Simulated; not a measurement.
# Cd4Se8O20, r2SCAN: a self-consistent calculation at fixed positions

Program: an electronic-structure code (development build), plane waves with its own PAW datasets. The cell is a slab in vacuum. It was generated, and needn't be a real material.

## Input

Lengths are in Å, energies in eV and positions fractional. Keys for the starting density, mixing and convergence are left out.

```yaml
crystal:
  lattice:
    - [7.187278, 0.0, 0.0]
    - [-2.645474, -6.829955, 0.0]
    - [0.0, 0.0, 26.34932634]
  atoms:
    - { symbol: Cd, position: [0.687144, 0.848316, 0.45296966] }
    - { symbol: Cd, position: [0.061283, 0.18087, 0.65384377] }
    - { symbol: Cd, position: [0.675205, 0.490087, 0.34915306] }
    - { symbol: Cd, position: [0.051308, 0.841901, 0.55694089] }
    - { symbol: Se, position: [0.136742, 0.406322, 0.37729463] }
    - { symbol: Se, position: [0.465243, 0.729019, 0.57739059] }
    - { symbol: Se, position: [0.719258, 0.026302, 0.32258889] }
    - { symbol: Se, position: [0.109784, 0.376984, 0.52463824] }
    - { symbol: Se, position: [0.222116, 0.925017, 0.42053352] }
    - { symbol: Se, position: [0.566576, 0.262089, 0.62653019] }
    - { symbol: Se, position: [0.62491, 0.318598, 0.47921361] }
    - { symbol: Se, position: [0.950433, 0.637834, 0.67741111] }
    - { symbol: O, position: [0.041758, 0.565723, 0.35728849] }
    - { symbol: O, position: [0.38118, 0.927597, 0.55723153] }
    - { symbol: O, position: [0.60722, 0.166503, 0.34676033] }
    - { symbol: O, position: [0.958082, 0.505903, 0.5491451] }
    - { symbol: O, position: [0.322378, 0.746429, 0.43883298] }
    - { symbol: O, position: [0.67683, 0.110978, 0.65079287] }
    - { symbol: O, position: [0.756448, 0.188915, 0.45904949] }
    - { symbol: O, position: [0.095712, 0.489631, 0.6613937] }
    - { symbol: O, position: [0.318905, 0.448783, 0.33396871] }
    - { symbol: O, position: [0.703547, 0.804087, 0.54147942] }
    - { symbol: O, position: [0.694463, 0.831425, 0.35874424] }
    - { symbol: O, position: [0.033132, 0.151391, 0.56682187] }
    - { symbol: O, position: [0.017738, 0.883559, 0.4644534] }
    - { symbol: O, position: [0.364473, 0.208354, 0.66432124] }
    - { symbol: O, position: [0.662227, 0.491423, 0.43913967] }
    - { symbol: O, position: [0.023216, 0.856698, 0.63543955] }
    - { symbol: O, position: [0.006647, 0.149425, 0.34497761] }
    - { symbol: O, position: [0.371723, 0.502827, 0.54694754] }
    - { symbol: O, position: [0.339719, 0.157469, 0.44225055] }
    - { symbol: O, position: [0.704145, 0.517404, 0.65071514] }
kpoints:
  mp_grid: { grid: [3, 3, 1], shift: [0.5, 0.0, 0.0] }
magnetization:
  spin_polarized: false
scf:
  occupations: { method: gaussian, width: 0.0726 }
  lower_state_search: "off"
hamiltonian:
  pseudopotentials: { kind: paw }
  xc: r2scan
efield:
  axis: 3
  dipole_correction: true
basis:
  ecutwfc: 500
```

## Result

- Free energy: -88240.8268 eV per cell, -2757.5258 eV per atom (its zero depends on the PAW datasets)
- Energy extrapolated to zero smearing: -88240.8268 eV per cell
- Valence electrons: 328
- k-points at the start of the run: 5
- Spin: not polarised

Electrons near each atom are the smooth valence density's integral over a sphere (radii in Å: Cd 1.40, Se 1.40, O 0.95). The spheres may overlap, only waves up to 11 Å⁻¹ are summed, and the values aren't ionic charges.

| Atom | Electrons |
|---|---|
| Cd 1 | 18.42 |
| Cd 2 | 18.57 |
| Cd 3 | 18.37 |
| Cd 4 | 18.67 |
| Se 5 | 16.46 |
| Se 6 | 15.78 |
| Se 7 | 16.41 |
| Se 8 | 15.47 |
| Se 9 | 16.18 |
| Se 10 | 16.28 |
| Se 11 | 16.55 |
| Se 12 | 15.66 |
| O 13 | 5.78 |
| O 14 | 5.59 |
| O 15 | 5.79 |
| O 16 | 5.60 |
| O 17 | 5.63 |
| O 18 | 5.68 |
| O 19 | 5.77 |
| O 20 | 5.62 |
| O 21 | 5.72 |
| O 22 | 5.60 |
| O 23 | 5.75 |
| O 24 | 5.58 |
| O 25 | 5.66 |
| O 26 | 5.77 |
| O 27 | 5.85 |
| O 28 | 5.65 |
| O 29 | 5.57 |
| O 30 | 5.77 |
| O 31 | 5.72 |
| O 32 | 5.72 |

Long-wave Fourier components of the smooth valence density, as its integral over the cell times exp(-iG·r), in electrons:

| h k l | d, Å | Re | Im |
|---|---|---|---|
| 0 0 1 | 26.349 | -248 | 2.09 |
| 0 0 2 | 13.175 | 73.0 | -2.33 |
| 0 0 3 | 8.783 | 59.1 | 1.03 |
| 0 1 0 | 6.830 | -4.30 | -9.51 |
| 1 0 0 | 6.702 | 18.9 | 19.1 |
| 0 1 1 | 6.612 | -0.36 | -1.65 |
| 0 1 -1 | 6.612 | -1.10 | -0.45 |
| 0 0 4 | 6.587 | -69.9 | -0.29 |
| 1 0 1 | 6.495 | 10.2 | 16.7 |
| 1 0 -1 | 6.495 | -29.5 | -32.7 |
| 0 1 2 | 6.064 | 10.5 | 20.1 |
| 0 1 -2 | 6.064 | 11.8 | 25.1 |
| 1 -1 0 | 5.985 | 4.40 | -4.43 |
| 1 0 2 | 5.974 | -30.2 | -37.8 |

This state isn't known to be the ground state.
